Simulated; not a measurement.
# Cs2F6HK, a composed functional: a self-consistent calculation at fixed positions

Program: an electronic-structure code (development build), plane waves with its own PAW datasets. The cell is a known structure type with other elements put in, at an estimated volume, with no exact symmetry. It was generated, and needn't be a real material.

## Input

Lengths are in Å, energies in eV and positions fractional. Keys for the starting density, mixing and convergence are left out.

```yaml
crystal:
  lattice:
    - [-0.00254161, 4.58636161, 4.56148848]
    - [4.51367135, -0.00592136, 4.56486822]
    - [4.48343092, 4.55950092, 0.02431907]
  atoms:
    - { symbol: Cs, position: [0.248155, 0.245069, 0.254227] }
    - { symbol: Cs, position: [0.754896, 0.749934, 0.747576] }
    - { symbol: F, position: [0.776893, 0.217676, 0.218692] }
    - { symbol: F, position: [0.219351, 0.779422, 0.216523] }
    - { symbol: F, position: [0.224703, 0.769013, 0.785154] }
    - { symbol: F, position: [0.769569, 0.224077, 0.78646] }
    - { symbol: F, position: [0.214549, 0.220496, 0.783151] }
    - { symbol: F, position: [0.771376, 0.779789, 0.221357] }
    - { symbol: H, position: [0.997354, 0.005317, 0.996483] }
    - { symbol: K, position: [0.496444, 0.502622, 0.503461] }
kpoints:
  mp_grid: { grid: [4, 4, 4], shift: [0.5, 0.5, 0.0] }
magnetization:
  spin_polarized: false
scf:
  occupations: { method: fermi_dirac }
  lower_state_search: "off"
hamiltonian:
  pseudopotentials: { kind: paw }
  xc: { exchange: r2scan, correlation: pbesol }
basis:
  ecutwfc: 500
```

## Result

- Free energy: -17820.1117 eV per cell, -1782.0112 eV per atom (its zero depends on the PAW datasets)
- Energy extrapolated to zero smearing: -17819.8272 eV per cell
- Valence electrons: 70
- k-points at the start of the run: 32
- Spin: not polarised

Electrons near each atom are the smooth valence density's integral over a sphere (radii in Å: Cs 1.40, F 0.96, H 0.66, K 1.40). The spheres may overlap, only waves up to 11 Å⁻¹ are summed, and the values aren't ionic charges.

| Atom | Electrons |
|---|---|
| Cs 1 | 6.68 |
| Cs 2 | 6.68 |
| F 3 | 6.57 |
| F 4 | 6.57 |
| F 5 | 6.58 |
| F 6 | 6.58 |
| F 7 | 6.57 |
| F 8 | 6.57 |
| H 9 | 0.21 |
| K 10 | 7.91 |

Long-wave Fourier components of the smooth valence density, as its integral over the cell times exp(-iG·r), in electrons:

| h k l | d, Å | Re | Im |
|---|---|---|---|
| 0 1 0 | 5.260 | 0.54 | 0.16 |
| 1 0 0 | 5.254 | 0.34 | 0.01 |
| 1 1 1 | 5.250 | 0.94 | 0.30 |
| 0 0 1 | 5.213 | 1.43 | 0.08 |
| 1 0 1 | 4.576 | 10.2 | 0.05 |
| 1 1 0 | 4.551 | 10.2 | 0.22 |
| 0 1 1 | 4.500 | 10.2 | -1.17 |
| 2 1 1 | 3.234 | 2.69 | -1.11 |
| 1 -1 0 | 3.220 | 2.43 | 0.58 |
| 0 1 -1 | 3.219 | 2.83 | 0.64 |
| 1 2 1 | 3.210 | 2.64 | -1.04 |
| 1 1 2 | 3.197 | 3.05 | -0.23 |
| 1 0 -1 | 3.190 | 2.61 | 0.01 |
| 2 0 1 | 2.761 | -6.93 | -0.32 |

This state isn't known to be the ground state.
